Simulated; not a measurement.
# Pr2Mg2F8, PBE: a self-consistent calculation at fixed positions

Program: an electronic-structure code (development build), plane waves with its own PAW datasets. The cell is a known structure type with other elements put in, at an estimated volume. It was generated, and needn't be a real material.

## Input

Lengths are in Å, energies in eV and positions fractional. Keys for the starting density, mixing and convergence are left out.

```yaml
crystal:
  lattice:
    - [3.91789, 0.0, 0.0]
    - [1.958945, -7.208838, 0.0]
    - [0.0, 0.0, -5.610634]
  atoms:
    - { symbol: Pr, position: [0.34183, 0.31634, 0.95382] }
    - { symbol: Pr, position: [0.65817, 0.68366, 0.45382] }
    - { symbol: Mg, position: [0.9165, 0.167, 0.4052] }
    - { symbol: Mg, position: [0.0835, 0.833, 0.9052] }
    - { symbol: F, position: [0.8398, 0.3204, 0.687] }
    - { symbol: F, position: [0.1602, 0.6796, 0.187] }
    - { symbol: F, position: [0.0327, 0.9346, 0.5709] }
    - { symbol: F, position: [0.9673, 0.0654, 0.0709] }
    - { symbol: F, position: [0.7999, 0.4002, 0.2131] }
    - { symbol: F, position: [0.2001, 0.5998, 0.7131] }
    - { symbol: F, position: [0.4157, 0.1686, 0.387] }
    - { symbol: F, position: [0.5843, 0.8314, 0.887] }
kpoints:
  mp_grid: { grid: [5, 3, 3], shift: [0.5, 0.5, 0.0] }
magnetization:
  spin_polarized: false
scf:
  occupations: { method: fermi_dirac }
  lower_state_search: "off"
hamiltonian:
  pseudopotentials: { kind: paw }
  xc: pbe
basis:
  ecutwfc: 420
```

## Result

- Free energy: -24200.4526 eV per cell, -2016.7044 eV per atom (its zero depends on the PAW datasets)
- Energy extrapolated to zero smearing: -24199.8392 eV per cell
- Valence electrons: 102
- k-points at the start of the run: 16
- Spin: not polarised

Electrons near each atom are the smooth valence density's integral over a sphere (radii in Å: Pr 1.40, Mg 1.40, F 0.96). The spheres may overlap, only waves up to 11 Å⁻¹ are summed, and the values aren't ionic charges.

| Atom | Electrons |
|---|---|
| Pr 1 | 10.50 |
| Pr 2 | 10.50 |
| Mg 3 | 10.16 |
| Mg 4 | 10.16 |
| F 5 | 6.76 |
| F 6 | 6.76 |
| F 7 | 6.77 |
| F 8 | 6.77 |
| F 9 | 6.76 |
| F 10 | 6.76 |
| F 11 | 6.76 |
| F 12 | 6.76 |

Long-wave Fourier components of the smooth valence density, as its integral over the cell times exp(-iG·r), in electrons:

| h k l | d, Å | Re | Im |
|---|---|---|---|
| 0 1 0 | 7.209 | 2.59 | 0.00 |
| 0 1 1 | 4.428 | -9.54 | 3.32 |
| 0 1 -1 | 4.428 | 9.54 | 3.32 |
| 1 0 0 | 3.781 | 16.8 | 0.00 |
| 1 1 0 | 3.781 | 16.8 | 0.00 |
| 0 2 0 | 3.604 | -19.2 | 0.00 |
| 1 0 1 | 3.135 | 5.88 | -10.6 |
| 1 0 -1 | 3.135 | -5.88 | -10.6 |
| 1 1 1 | 3.135 | -5.88 | 10.6 |
| 1 1 -1 | 3.135 | 5.88 | 10.6 |
| 1 2 0 | 3.037 | 0.89 | 0.00 |
| 1 -1 0 | 3.037 | 0.89 | 0.00 |
| 0 2 1 | 3.033 | -16.7 | 17.5 |
| 0 2 -1 | 3.033 | 16.7 | 17.5 |

This state isn't known to be the ground state.
